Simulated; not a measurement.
# V2Mg2O8Li2, a composed functional: a self-consistent calculation at fixed positions

Program: an electronic-structure code (development build), plane waves with its own PAW datasets. The cell is strained, with displaced atoms. It was generated, and needn't be a real material.

## Input

Lengths are in Å, energies in eV and positions fractional. Keys for the starting density, mixing and convergence are left out.

```yaml
crystal:
  lattice:
    - [2.829821, 4.29228, 0.047412]
    - [2.812463, -4.280936, -0.029336]
    - [-0.020034, -0.055591, -6.206048]
  atoms:
    - { symbol: V, position: [0.822828, 0.119784, 0.772164] }
    - { symbol: V, position: [0.106156, 0.870687, 0.240916] }
    - { symbol: Mg, position: [0.512446, 0.507646, 0.960475] }
    - { symbol: Mg, position: [0.48847, 0.489378, 0.476361] }
    - { symbol: O, position: [0.74391, 0.729191, 0.74047] }
    - { symbol: O, position: [0.282919, 0.253312, 0.252923] }
    - { symbol: O, position: [0.752329, 0.727257, 0.250777] }
    - { symbol: O, position: [0.256095, 0.274557, 0.777957] }
    - { symbol: O, position: [0.240281, 0.733235, 0.467163] }
    - { symbol: O, position: [0.681417, 0.254019, 0.981036] }
    - { symbol: O, position: [0.698893, 0.209877, 0.546147] }
    - { symbol: O, position: [0.242281, 0.72838, 0.017158] }
    - { symbol: Li, position: [0.198766, 0.84277, 0.727227] }
    - { symbol: Li, position: [0.804698, 0.153458, 0.232535] }
kpoints:
  mp_grid: { grid: [4, 4, 3], shift: [0.0, 0.0, 0.0] }
magnetization:
  spin_polarized: false
scf:
  occupations: { method: fermi_dirac, width: 0.0332 }
  lower_state_search: "off"
hamiltonian:
  pseudopotentials: { kind: paw }
  xc: { exchange: r2scan, correlation: pbesol }
basis:
  ecutwfc: 500
```

## Result

- Free energy: -14682.3318 eV per cell, -1048.7380 eV per atom (its zero depends on the PAW datasets)
- Energy extrapolated to zero smearing: -14682.3318 eV per cell
- Valence electrons: 100
- k-points at the start of the run: 26
- Spin: not polarised

Electrons near each atom are the smooth valence density's integral over a sphere (radii in Å: V 1.40, Mg 1.40, O 0.95, Li 1.40). The spheres may overlap, only waves up to 11 Å⁻¹ are summed, and the values aren't ionic charges.

| Atom | Electrons |
|---|---|
| V 1 | 13.60 |
| V 2 | 13.98 |
| Mg 3 | 10.56 |
| Mg 4 | 9.73 |
| O 5 | 5.76 |
| O 6 | 5.78 |
| O 7 | 5.86 |
| O 8 | 5.72 |
| O 9 | 5.73 |
| O 10 | 5.80 |
| O 11 | 5.76 |
| O 12 | 5.68 |
| Li 13 | 3.79 |
| Li 14 | 3.41 |

Long-wave Fourier components of the smooth valence density, as its integral over the cell times exp(-iG·r), in electrons:

| h k l | d, Å | Re | Im |
|---|---|---|---|
| 0 0 1 | 6.205 | 2.81 | 1.27 |
| 1 0 0 | 4.721 | -7.30 | 1.99 |
| 0 1 0 | 4.704 | -2.04 | 0.41 |
| 1 -1 0 | 4.286 | 11.9 | -4.28 |
| 1 0 -1 | 3.785 | 14.3 | 5.47 |
| 0 1 1 | 3.757 | 12.7 | -2.09 |
| 0 1 -1 | 3.741 | -13.1 | -0.95 |
| 1 0 1 | 3.730 | -13.4 | -2.97 |
| 1 -1 -1 | 3.557 | 15.8 | 2.31 |
| 1 -1 1 | 3.498 | -15.2 | -3.71 |
| 0 0 2 | 3.103 | -7.78 | 6.67 |
| 1 1 0 | 2.821 | 31.0 | 10.1 |
| 1 0 -2 | 2.611 | -24.9 | 1.90 |
| 0 1 2 | 2.595 | -20.6 | -5.98 |

This state isn't known to be the ground state.
